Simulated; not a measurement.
# S4CdAl2, r2SCAN: a self-consistent calculation at fixed positions

Program: an electronic-structure code (development build), plane waves with its own PAW datasets. The cell matches entry 1537364 of the Crystallography Open Database, at 1.020 times its volume per atom.

## Input

Lengths are in Å, energies in eV and positions fractional. Keys for the starting density, mixing and convergence are left out.

```yaml
crystal:
  lattice:
    - [0.0, 5.601651, 0.0]
    - [5.601651, 0.0, 0.0]
    - [2.800825, 2.800825, -5.194917]
  atoms:
    - { symbol: S, position: [0.37, 0.38, 0.74] }
    - { symbol: S, position: [0.62, 0.11, 0.26] }
    - { symbol: S, position: [0.89, 0.88, 0.74] }
    - { symbol: S, position: [0.12, 0.63, 0.26] }
    - { symbol: Cd, position: [0.5, 0.5, 0.0] }
    - { symbol: Al, position: [0.75, 0.25, 0.5] }
    - { symbol: Al, position: [0.0, 0.0, 0.0] }
kpoints:
  mp_grid: { grid: [4, 4, 4], shift: [0.0, 0.0, 0.0] }
magnetization:
  spin_polarized: false
scf:
  occupations: { method: fermi_dirac }
  lower_state_search: "off"
hamiltonian:
  pseudopotentials: { kind: paw }
  xc: r2scan
basis:
  ecutwfc: 500
```

## Result

- Free energy: -12979.6990 eV per cell, -1854.2427 eV per atom (its zero depends on the PAW datasets)
- Energy extrapolated to zero smearing: -12979.6990 eV per cell
- Valence electrons: 50
- k-points at the start of the run: 14
- Spin: not polarised

Electrons near each atom are the smooth valence density's integral over a sphere (radii in Å: S 1.32, Cd 1.40, Al 1.40). The spheres may overlap, only waves up to 11 Å⁻¹ are summed, and the values aren't ionic charges.

| Atom | Electrons |
|---|---|
| S 1 | 5.42 |
| S 2 | 5.42 |
| S 3 | 5.42 |
| S 4 | 5.42 |
| Cd 5 | 18.93 |
| Al 6 | 2.09 |
| Al 7 | 2.10 |

Long-wave Fourier components of the smooth valence density, as its integral over the cell times exp(-iG·r), in electrons:

| h k l | d, Å | Re | Im |
|---|---|---|---|
| 0 0 1 | 5.195 | 15.9 | 0.00 |
| 0 1 0 | 4.931 | -15.0 | -1.00 |
| 0 1 1 | 4.931 | -15.0 | 1.00 |
| 1 0 0 | 4.931 | -15.0 | 1.00 |
| 1 0 1 | 4.931 | -15.0 | -1.00 |
| 1 1 1 | 3.961 | 15.5 | 0.00 |
| 1 -1 0 | 3.961 | 15.5 | 0.00 |
| 1 1 0 | 3.150 | 14.9 | 11.6 |
| 1 -1 1 | 3.150 | 14.9 | 11.6 |
| 1 -1 -1 | 3.150 | 14.9 | -11.6 |
| 1 1 2 | 3.150 | 14.9 | -11.6 |
| 0 1 -1 | 2.946 | -13.2 | 0.42 |
| 1 0 -1 | 2.946 | -13.2 | -0.42 |
| 0 1 2 | 2.946 | -13.2 | -0.42 |

This state isn't known to be the ground state.
